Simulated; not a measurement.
# N2Ni2Br2, a composed functional: a self-consistent calculation at fixed positions

Program: an electronic-structure code (development build), plane waves with its own PAW datasets. The cell is a known structure type with other elements put in, at an estimated volume. It was generated, and needn't be a real material.

## Input

Lengths are in Å, energies in eV and positions fractional. Keys for the starting density, mixing and convergence are left out.

```yaml
crystal:
  lattice:
    - [3.64731925, 0.0, 0.0]
    - [0.0, 3.25306442, 0.0]
    - [0.0, 0.0, 8.28767947]
  atoms:
    - { symbol: "N", position: [0.0, 0.0, 0.97] }
    - { symbol: "N", position: [0.5, 0.5, 0.03] }
    - { symbol: Ni, position: [0.0, 0.5, 0.08] }
    - { symbol: Ni, position: [0.5, 0.0, 0.92] }
    - { symbol: Br, position: [0.0, 0.0, 0.315] }
    - { symbol: Br, position: [0.5, 0.5, 0.685] }
kpoints:
  mp_grid: { grid: [5, 6, 2], shift: [0.0, 0.5, 0.0] }
magnetization:
  spin_polarized: false
scf:
  occupations: { method: fermi_dirac }
  lower_state_search: "off"
hamiltonian:
  pseudopotentials: { kind: paw }
  xc: { exchange: { rpw86: 0.79, b88: 0.21 }, correlation: lyp }
basis:
  ecutwfc: 420
```

## Result

- Free energy: -18126.3132 eV per cell, -3021.0522 eV per atom (its zero depends on the PAW datasets)
- Energy extrapolated to zero smearing: -18126.2448 eV per cell
- Valence electrons: 60
- k-points at the start of the run: 18
- Spin: not polarised

Electrons near each atom are the smooth valence density's integral over a sphere (radii in Å: N 1.02, Ni 1.38, Br 1.40). The spheres may overlap, only waves up to 11 Å⁻¹ are summed, and the values aren't ionic charges.

| Atom | Electrons |
|---|---|
| N 1 | 4.97 |
| N 2 | 4.97 |
| Ni 3 | 18.73 |
| Ni 4 | 18.73 |
| Br 5 | 6.00 |
| Br 6 | 6.00 |

Long-wave Fourier components of the smooth valence density, as its integral over the cell times exp(-iG·r), in electrons:

| h k l | d, Å | Re | Im |
|---|---|---|---|
| 0 0 1 | 8.288 | 34.4 | 0.00 |
| 0 0 2 | 4.144 | 17.8 | 0.00 |
| 1 0 1 | 3.338 | 0.00 | -18.3 |
| 1 0 -1 | 3.338 | 0.00 | 18.3 |
| 0 1 1 | 3.028 | 0.00 | 9.01 |
| 0 1 -1 | 3.028 | 0.00 | -9.01 |
| 0 0 3 | 2.763 | 11.6 | 0.00 |
| 1 0 2 | 2.738 | 0.00 | -16.1 |
| 1 0 -2 | 2.738 | 0.00 | 16.1 |
| 0 1 2 | 2.559 | 0.00 | 26.1 |
| 0 1 -2 | 2.559 | 0.00 | -26.1 |
| 1 1 0 | 2.428 | -15.2 | 0.00 |
| 1 -1 0 | 2.428 | -15.2 | 0.00 |
| 1 1 1 | 2.330 | -16.6 | 0.00 |

This state isn't known to be the ground state.
